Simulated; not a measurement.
# Nb2Sb2O8, a composed functional: a self-consistent calculation at fixed positions

Program: an electronic-structure code (development build), plane waves with its own PAW datasets. The cell is a known structure type with other elements put in, at an estimated volume. It was generated, and needn't be a real material.

## Input

Lengths are in Å, energies in eV and positions fractional. Keys for the starting density, mixing and convergence are left out.

```yaml
crystal:
  lattice:
    - [-3.518241, 3.518241, 3.100351]
    - [3.518241, -3.518241, 3.100351]
    - [3.518241, 3.518241, -3.100351]
  atoms:
    - { symbol: Nb, position: [0.875, 0.125, 0.75] }
    - { symbol: Nb, position: [0.125, 0.875, 0.25] }
    - { symbol: Sb, position: [0.625, 0.375, 0.25] }
    - { symbol: Sb, position: [0.375, 0.625, 0.75] }
    - { symbol: O, position: [0.2706, 0.1994, 0.0712] }
    - { symbol: O, position: [0.1994, 0.6282, 0.9288] }
    - { symbol: O, position: [0.6282, 0.1994, 0.4288] }
    - { symbol: O, position: [0.1994, 0.2706, 0.5712] }
    - { symbol: O, position: [0.7294, 0.8006, 0.9288] }
    - { symbol: O, position: [0.8006, 0.7294, 0.4288] }
    - { symbol: O, position: [0.3718, 0.8006, 0.5712] }
    - { symbol: O, position: [0.8006, 0.3718, 0.0712] }
kpoints:
  mp_grid: { grid: [4, 4, 4], shift: [0.5, 0.5, 0.5] }
magnetization:
  spin_polarized: false
scf:
  occupations: { method: gaussian, width: 0.0164 }
  lower_state_search: "off"
hamiltonian:
  pseudopotentials: { kind: paw }
  xc: { exchange: rpbe, correlation: lda }
basis:
  ecutwfc: 420
```

## Result

- Free energy: -26912.0198 eV per cell, -2242.6683 eV per atom (its zero depends on the PAW datasets)
- Energy extrapolated to zero smearing: -26912.0184 eV per cell
- Valence electrons: 104
- k-points at the start of the run: 11
- Spin: not polarised

Electrons near each atom are the smooth valence density's integral over a sphere (radii in Å: Nb 1.40, Sb 1.40, O 0.95). The spheres may overlap, only waves up to 11 Å⁻¹ are summed, and the values aren't ionic charges.

| Atom | Electrons |
|---|---|
| Nb 1 | 11.03 |
| Nb 2 | 11.03 |
| Sb 3 | 16.66 |
| Sb 4 | 16.66 |
| O 5 | 6.00 |
| O 6 | 6.00 |
| O 7 | 6.00 |
| O 8 | 6.00 |
| O 9 | 6.00 |
| O 10 | 6.00 |
| O 11 | 6.00 |
| O 12 | 6.00 |

Long-wave Fourier components of the smooth valence density, as its integral over the cell times exp(-iG·r), in electrons:

| h k l | d, Å | Re | Im |
|---|---|---|---|
| 0 1 0 | 4.652 | -4.74 | 0.00 |
| 0 1 -1 | 4.652 | 4.74 | 0.00 |
| 1 0 0 | 4.652 | -4.74 | 0.00 |
| 1 0 -1 | 4.652 | -4.74 | 0.00 |
| 1 -1 -1 | 3.518 | 42.3 | 0.00 |
| 1 -1 1 | 3.518 | -42.3 | 0.00 |
| 0 1 1 | 2.806 | -13.6 | 0.00 |
| 0 1 -2 | 2.806 | 13.6 | 0.00 |
| 1 0 1 | 2.806 | 13.6 | 0.00 |
| 1 0 -2 | 2.806 | 13.6 | 0.00 |
| 1 -2 0 | 2.806 | 13.6 | 0.00 |
| 1 -2 1 | 2.806 | 13.6 | 0.00 |
| 2 -1 0 | 2.806 | 13.6 | 0.00 |
| 2 -1 -1 | 2.806 | -13.6 | 0.00 |

This state isn't known to be the ground state.
